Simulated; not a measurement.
# K2TiF6, r2SCAN +U: a self-consistent calculation at fixed positions

Program: an electronic-structure code (development build), plane waves with its own PAW datasets. The cell is a slab in vacuum. It was generated, and needn't be a real material.

## Input

Lengths are in Å, energies in eV and positions fractional. Keys for the starting density, mixing and convergence are left out.

```yaml
crystal:
  lattice:
    - [7.441918, 0.0, 0.0]
    - [2.171512, -5.356327, 0.0]
    - [0.0, 0.0, 13.284957]
  atoms:
    - { symbol: K, position: [0.312272, 0.834449, 0.183352] }
    - { symbol: K, position: [0.94968, 0.526357, 0.199262] }
    - { symbol: Ti, position: [0.635417, 0.174204, 0.194201], spin: 1.0 }
    - { symbol: F, position: [0.915258, 0.048628, 0.214805] }
    - { symbol: F, position: [0.660043, 0.407511, 0.101854] }
    - { symbol: F, position: [0.642276, 0.9489, 0.09426] }
    - { symbol: F, position: [0.083586, 0.710584, 0.03582] }
    - { symbol: F, position: [0.360389, 0.319032, 0.171647] }
    - { symbol: F, position: [0.078742, 0.198084, 0.034034] }
kpoints:
  mp_grid: { grid: [3, 4, 1], shift: [0.5, 0.0, 0.0] }
magnetization:
  spin_polarized: true
scf:
  occupations: { method: fermi_dirac }
hamiltonian:
  pseudopotentials: { kind: paw }
  xc: r2scan
  hubbard: { projectors: atomic, sites: [{ species: Ti, l: d, u_eff: 5.65 }] }
basis:
  ecutwfc: 500
```

## Result

- Free energy: -10447.0929 eV per cell, -1160.7881 eV per atom (its zero depends on the PAW datasets)
- Energy extrapolated to zero smearing: -10447.0753 eV per cell
- Valence electrons: 72
- k-points at the start of the run: 7
- Spin: collinear
- Total spin moment of the cell: about 0.0 μB

Electrons near each atom are the smooth valence density's integral over a sphere (radii in Å: K 1.40, Ti 1.40, F 0.96). The spheres may overlap, only waves up to 11 Å⁻¹ are summed, and the values aren't ionic charges. The spin moments are the program's own, from other spheres that don't overlap.

| Atom | Electrons | Spin moment, μB |
|---|---|---|
| K 1 | 7.79 | 0.00 |
| K 2 | 7.80 | 0.00 |
| Ti 3 | 11.52 | 0.63 |
| F 4 | 6.74 | -0.01 |
| F 5 | 6.72 | -0.02 |
| F 6 | 6.72 | -0.02 |
| F 7 | 6.49 | -0.49 |
| F 8 | 6.74 | -0.01 |
| F 9 | 6.47 | -0.54 |

Eigenvalues of the Hubbard occupation matrices (spin up; spin down):

- Ti 3 3d: 0.15 0.18 0.26 0.37 0.96; 0.11 0.14 0.16 0.25 0.33

Long-wave Fourier components of the smooth valence density, as its integral over the cell times exp(-iG·r), in electrons:

| h k l | d, Å | Re | Im |
|---|---|---|---|
| 0 0 1 | 13.285 | 40.5 | -50.3 |
| 1 0 0 | 6.897 | 3.26 | 5.61 |
| 0 0 2 | 6.643 | -11.8 | -44.1 |
| 1 0 1 | 6.121 | 9.74 | 3.38 |
| 1 0 -1 | 6.121 | -3.46 | -0.72 |
| 0 1 0 | 5.356 | 5.79 | -10.7 |
| 1 1 0 | 5.305 | 5.63 | 10.5 |
| 0 1 1 | 4.968 | -7.37 | -9.05 |
| 0 1 -1 | 4.968 | 11.4 | 0.40 |
| 1 1 1 | 4.926 | 10.9 | -0.84 |
| 1 1 -1 | 4.926 | -7.57 | 9.14 |
| 1 0 2 | 4.784 | 11.6 | 0.26 |
| 1 0 -2 | 4.784 | 0.42 | -10.6 |
| 0 0 3 | 4.428 | -23.3 | -4.07 |

This state isn't known to be the ground state.
